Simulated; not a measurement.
# C2CrS2Li, a composed functional: a self-consistent calculation at fixed positions

Program: an electronic-structure code (development build), plane waves with its own PAW datasets. The cell is a stack of two films. It was generated, and needn't be a real material.

## Input

Lengths are in Å, energies in eV and positions fractional. Keys for the starting density, mixing and convergence are left out.

```yaml
crystal:
  lattice:
    - [3.091821, 0.005185, 0.019086]
    - [0.888928, -2.719572, 0.01539]
    - [0.059393, -0.033305, 9.652585]
  atoms:
    - { symbol: C, position: [0.312841, 0.081724, 0.108455] }
    - { symbol: C, position: [0.326298, 0.606883, 0.037534] }
    - { symbol: Cr, position: [0.811925, 0.462008, 0.685335] }
    - { symbol: S, position: [0.126836, 0.796698, 0.867106] }
    - { symbol: S, position: [0.448943, 0.151954, 0.504322] }
    - { symbol: Li, position: [0.804761, 0.460643, 0.277076] }
kpoints:
  mp_grid: { grid: [6, 7, 2], shift: [0.5, 0.0, 0.5] }
magnetization:
  spin_polarized: false
scf:
  occupations: { method: methfessel_paxton, width: 0.0387 }
  lower_state_search: "off"
hamiltonian:
  pseudopotentials: { kind: paw }
  xc: { exchange: rpw86, correlation: pbe }
basis:
  ecutwfc: 420
```

## Result

- Free energy: -5945.4409 eV per cell, -990.9068 eV per atom (its zero depends on the PAW datasets)
- Energy extrapolated to zero smearing: -5945.4407 eV per cell
- Valence electrons: 37
- k-points at the start of the run: 42
- Spin: not polarised

Electrons near each atom are the smooth valence density's integral over a sphere (radii in Å: C 1.06, Cr 1.40, S 1.32, Li 1.40). The spheres may overlap, only waves up to 11 Å⁻¹ are summed, and the values aren't ionic charges.

| Atom | Electrons |
|---|---|
| C 1 | 3.84 |
| C 2 | 4.05 |
| Cr 3 | 13.29 |
| S 4 | 5.63 |
| S 5 | 5.29 |
| Li 6 | 2.58 |

Long-wave Fourier components of the smooth valence density, as its integral over the cell times exp(-iG·r), in electrons:

| h k l | d, Å | Re | Im |
|---|---|---|---|
| 0 0 1 | 9.652 | -0.96 | 10.5 |
| 0 0 2 | 4.826 | -2.87 | -8.35 |
| 0 0 3 | 3.217 | 5.37 | -3.47 |
| 1 0 0 | 2.940 | 1.54 | 3.65 |
| 1 0 1 | 2.820 | -6.19 | -2.78 |
| 1 0 -1 | 2.805 | 6.70 | -11.6 |
| 0 1 0 | 2.721 | -8.01 | -2.04 |
| 0 1 1 | 2.624 | 2.26 | -2.07 |
| 0 1 -1 | 2.614 | 2.95 | 10.5 |
| 1 0 2 | 2.522 | -1.50 | -8.50 |
| 1 0 -2 | 2.500 | -9.13 | -9.01 |
| 0 0 4 | 2.413 | 0.29 | 4.39 |
| 1 1 0 | 2.401 | -1.10 | -8.13 |
| 0 1 2 | 2.377 | 3.54 | 5.53 |

This state isn't known to be the ground state.
